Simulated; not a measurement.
# Er4Ru4, PBE +U: a self-consistent calculation at fixed positions

Program: an electronic-structure code (development build), plane waves with its own PAW datasets. The cell is a known structure type with other elements put in, then strained and with its atoms displaced. It was generated, and needn't be a real material.

## Input

Lengths are in Å, energies in eV and positions fractional. Keys for the starting density, mixing and convergence are left out.

```yaml
crystal:
  lattice:
    - [7.148784, -0.032618, -0.073547]
    - [-0.019225, 4.219744, 0.083235]
    - [-0.056922, 0.109296, 5.472096]
  atoms:
    - { symbol: Er, position: [0.179642, 0.254116, 0.128539], spin: 3.0 }
    - { symbol: Er, position: [0.325009, 0.749617, 0.633493], spin: 3.0 }
    - { symbol: Er, position: [0.686282, 0.249856, 0.37417], spin: 3.0 }
    - { symbol: Er, position: [0.807728, 0.746417, 0.866144], spin: 3.0 }
    - { symbol: Ru, position: [0.040531, 0.244279, 0.622724], spin: 2.0 }
    - { symbol: Ru, position: [0.467579, 0.763282, 0.112419], spin: 2.0 }
    - { symbol: Ru, position: [0.536383, 0.254543, 0.8795], spin: 2.0 }
    - { symbol: Ru, position: [0.9617, 0.740888, 0.397556], spin: 2.0 }
kpoints:
  mp_grid: { grid: [3, 4, 4], shift: [0.0, 0.5, 0.0] }
magnetization:
  spin_polarized: true
scf:
  occupations: { method: fermi_dirac }
hamiltonian:
  pseudopotentials: { kind: paw }
  xc: pbe
  hubbard:
    projectors: all-electron-ortho-atomic
    sites: [{ species: Er, l: f, u_eff: 4.0 }]
basis:
  ecutwfc: 420
```

## Result

- Free energy: -71861.9149 eV per cell, -8982.7394 eV per atom (its zero depends on the PAW datasets)
- Energy extrapolated to zero smearing: -71861.7297 eV per cell
- Valence electrons: 152
- k-points at the start of the run: 24
- Spin: collinear
- Total spin moment of the cell: about 11.6 μB

Electrons near each atom are the smooth valence density's integral over a sphere (radii in Å: Er 1.40, Ru 1.40). The spheres may overlap, only waves up to 11 Å⁻¹ are summed, and the values aren't ionic charges. The spin moments are the program's own, from other spheres that don't overlap.

| Atom | Electrons | Spin moment, μB |
|---|---|---|
| Er 1 | 19.95 | 2.96 |
| Er 2 | 20.00 | 2.96 |
| Er 3 | 20.00 | 2.97 |
| Er 4 | 20.01 | 2.97 |
| Ru 5 | 15.33 | -0.14 |
| Ru 6 | 15.34 | -0.10 |
| Ru 7 | 15.36 | -0.10 |
| Ru 8 | 15.33 | -0.12 |

Long-wave Fourier components of the smooth valence density, as its integral over the cell times exp(-iG·r), in electrons:

| h k l | d, Å | Re | Im |
|---|---|---|---|
| 1 0 0 | 7.147 | -1.45 | 1.39 |
| 0 0 1 | 5.468 | -0.67 | 2.91 |
| 1 0 -1 | 4.386 | -17.0 | 0.19 |
| 1 0 1 | 4.301 | -17.2 | -2.04 |
| 0 1 0 | 4.217 | -0.46 | -0.04 |
| 1 -1 0 | 3.646 | -0.03 | 1.76 |
| 1 1 0 | 3.619 | -2.24 | -2.64 |
| 2 0 0 | 3.574 | -2.83 | -1.07 |
| 0 1 1 | 3.405 | -16.9 | -0.53 |
| 0 1 -1 | 3.277 | 17.0 | -0.19 |
| 1 -1 -1 | 3.098 | 29.0 | -0.34 |
| 1 1 1 | 3.051 | -29.3 | -0.85 |
| 2 0 -1 | 3.020 | 19.3 | -2.59 |
| 1 1 -1 | 2.985 | -29.9 | -2.29 |

This state isn't known to be the ground state. An open f shell has many self-consistent states, and a run often ends in a higher one.
